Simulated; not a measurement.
# ReO6Sr2Tl, r2SCAN +U: a self-consistent calculation at fixed positions

Program: an electronic-structure code (development build), plane waves with its own PAW datasets. The cell is a known structure type with other elements put in, at an estimated volume. It was generated, and needn't be a real material.

## Input

Lengths are in Å, energies in eV and positions fractional. Keys for the starting density, mixing and convergence are left out.

```yaml
crystal:
  lattice:
    - [0.0, 5.847899, 0.0]
    - [5.847899, 0.0, 0.0]
    - [2.92395, 2.92395, -4.195948]
  atoms:
    - { symbol: Re, position: [0.5, 0.5, 0.0] }
    - { symbol: O, position: [0.257, 0.257, 0.486] }
    - { symbol: O, position: [0.743, 0.743, 0.514] }
    - { symbol: O, position: [0.2238, 0.2934, 0.0] }
    - { symbol: O, position: [0.2934, 0.7762, 0.0] }
    - { symbol: O, position: [0.7762, 0.7066, 0.0] }
    - { symbol: O, position: [0.7066, 0.2238, 0.0] }
    - { symbol: Sr, position: [0.75, 0.25, 0.5] }
    - { symbol: Sr, position: [0.25, 0.75, 0.5] }
    - { symbol: Tl, position: [0.0, 0.0, 0.0] }
kpoints:
  mp_grid: { grid: [4, 4, 4], shift: [0.0, 0.0, 0.0] }
magnetization:
  spin_polarized: true
scf:
  occupations: { method: fermi_dirac, width: 0.0153 }
hamiltonian:
  pseudopotentials: { kind: paw }
  xc: r2scan
  hubbard:
    projectors: all-electron-ortho-atomic
    sites:
      - { species: Re, l: d, u_eff: 3.93 }
      - { species: O, l: p, u_eff: 0.0 }
    v: [{ species: [Re, O], l: [d, p], v: 0.57, r_cut: 2.42 }]
basis:
  ecutwfc: 500
```

## Result

- Free energy: -32862.6856 eV per cell, -3286.2686 eV per atom (its zero depends on the PAW datasets)
- Energy extrapolated to zero smearing: -32862.6856 eV per cell
- Valence electrons: 84
- k-points at the start of the run: 36 (the crystal's symmetry wasn't imposed)
- Spin: collinear
- Total spin moment of the cell: about 2.0 μB

Electrons near each atom are the smooth valence density's integral over a sphere (radii in Å: Re 1.40, O 0.95, Sr 1.40, Tl 1.40). The spheres may overlap, only waves up to 11 Å⁻¹ are summed, and the values aren't ionic charges. The spin moments are the program's own, from other spheres that don't overlap.

| Atom | Electrons | Spin moment, μB |
|---|---|---|
| Re 1 | 13.82 | 1.05 |
| O 2 | 5.71 | 0.05 |
| O 3 | 5.71 | 0.05 |
| O 4 | 5.72 | 0.03 |
| O 5 | 5.72 | 0.03 |
| O 6 | 5.72 | 0.03 |
| O 7 | 5.72 | 0.03 |
| Sr 8 | 7.95 | 0.00 |
| Sr 9 | 7.95 | 0.00 |
| Tl 10 | 11.52 | 0.00 |

Long-wave Fourier components of the smooth valence density, as its integral over the cell times exp(-iG·r), in electrons:

| h k l | d, Å | Re | Im |
|---|---|---|---|
| 0 1 1 | 4.798 | -3.21 | 0.00 |
| 1 0 1 | 4.798 | -3.19 | 0.00 |
| 0 1 0 | 4.798 | -3.19 | 0.00 |
| 1 0 0 | 4.798 | -3.18 | 0.00 |
| 0 0 1 | 4.196 | 17.4 | 0.00 |
| 1 -1 0 | 4.135 | 16.4 | 0.00 |
| 1 1 1 | 4.135 | 16.4 | 0.00 |
| 1 1 2 | 2.945 | 13.9 | 0.00 |
| 1 -1 1 | 2.945 | 13.8 | 0.00 |
| 1 -1 -1 | 2.945 | 13.9 | 0.00 |
| 1 1 0 | 2.945 | 13.7 | 0.00 |
| 0 2 1 | 2.924 | 16.3 | 0.00 |
| 2 0 1 | 2.924 | 16.2 | 0.00 |
| 0 1 2 | 2.523 | -0.70 | 0.00 |

This state isn't known to be the ground state.
